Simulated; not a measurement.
# O6Os, RPBE: a self-consistent calculation at fixed positions

Program: an electronic-structure code (development build), plane waves with its own PAW datasets. The system is an isolated atom, molecule or cluster in a periodic box.

## Input

Lengths are in Å, energies in eV and positions fractional. Keys for the starting density, mixing and convergence are left out.

```yaml
crystal:
  lattice:
    - [10.545997, 0.0, 0.0]
    - [0.0, 11.470688, 0.0]
    - [0.0, 0.0, 10.517812]
  atoms:
    - { symbol: O, position: [0.365856047, 0.479352165, 0.616151533] }
    - { symbol: O, position: [0.621218671, 0.485546454, 0.633163577] }
    - { symbol: O, position: [0.500370759, 0.336363145, 0.476714474] }
    - { symbol: O, position: [0.493521538, 0.663636855, 0.524975164] }
    - { symbol: O, position: [0.380147862, 0.513607346, 0.366836423] }
    - { symbol: O, position: [0.634143953, 0.515157489, 0.384086443] }
    - { symbol: Os, position: [0.498905063, 0.500128323, 0.508997236] }
kpoints:
  mp_grid: { grid: [1, 1, 1], shift: [0.0, 0.0, 0.0] }
magnetization:
  spin_polarized: false
scf:
  occupations: { method: fermi_dirac, width: 0.0808 }
  lower_state_search: "off"
hamiltonian:
  pseudopotentials: { kind: paw }
  xc: rpbe
basis:
  ecutwfc: 420
```

## Result

- Free energy: -14796.0865 eV per cell, -2113.7266 eV per atom (its zero depends on the PAW datasets)
- Energy extrapolated to zero smearing: -14795.9296 eV per cell
- Valence electrons: 52
- k-points at the start of the run: 1
- Spin: not polarised

Electrons near each atom are the smooth valence density's integral over a sphere (radii in Å: O 0.95, Os 1.40). The spheres may overlap, only waves up to 11 Å⁻¹ are summed, and the values aren't ionic charges.

| Atom | Electrons |
|---|---|
| O 1 | 5.48 |
| O 2 | 5.45 |
| O 3 | 5.38 |
| O 4 | 5.41 |
| O 5 | 5.33 |
| O 6 | 5.34 |
| Os 7 | 16.00 |

Long-wave Fourier components of the smooth valence density, as its integral over the cell times exp(-iG·r), in electrons:

| h k l | d, Å | Re | Im |
|---|---|---|---|
| 0 1 0 | 11.471 | -44.5 | -0.23 |
| 1 0 0 | 10.546 | -42.9 | -0.29 |
| 0 0 1 | 10.518 | -43.0 | 0.88 |
| 1 1 0 | 7.763 | 35.8 | 0.29 |
| 1 -1 0 | 7.763 | 35.9 | 0.01 |
| 0 1 1 | 7.752 | 36.1 | -0.65 |
| 0 1 -1 | 7.752 | 35.9 | 0.97 |
| 1 0 1 | 7.447 | 36.3 | -0.52 |
| 1 0 -1 | 7.447 | 36.5 | 1.09 |
| 1 1 1 | 6.246 | -29.3 | 0.43 |
| 1 1 -1 | 6.246 | -30.3 | -0.96 |
| 1 -1 1 | 6.246 | -30.1 | 0.74 |
| 1 -1 -1 | 6.246 | -29.7 | -0.86 |
| 0 2 0 | 5.735 | 29.4 | 0.42 |

This state isn't known to be the ground state.
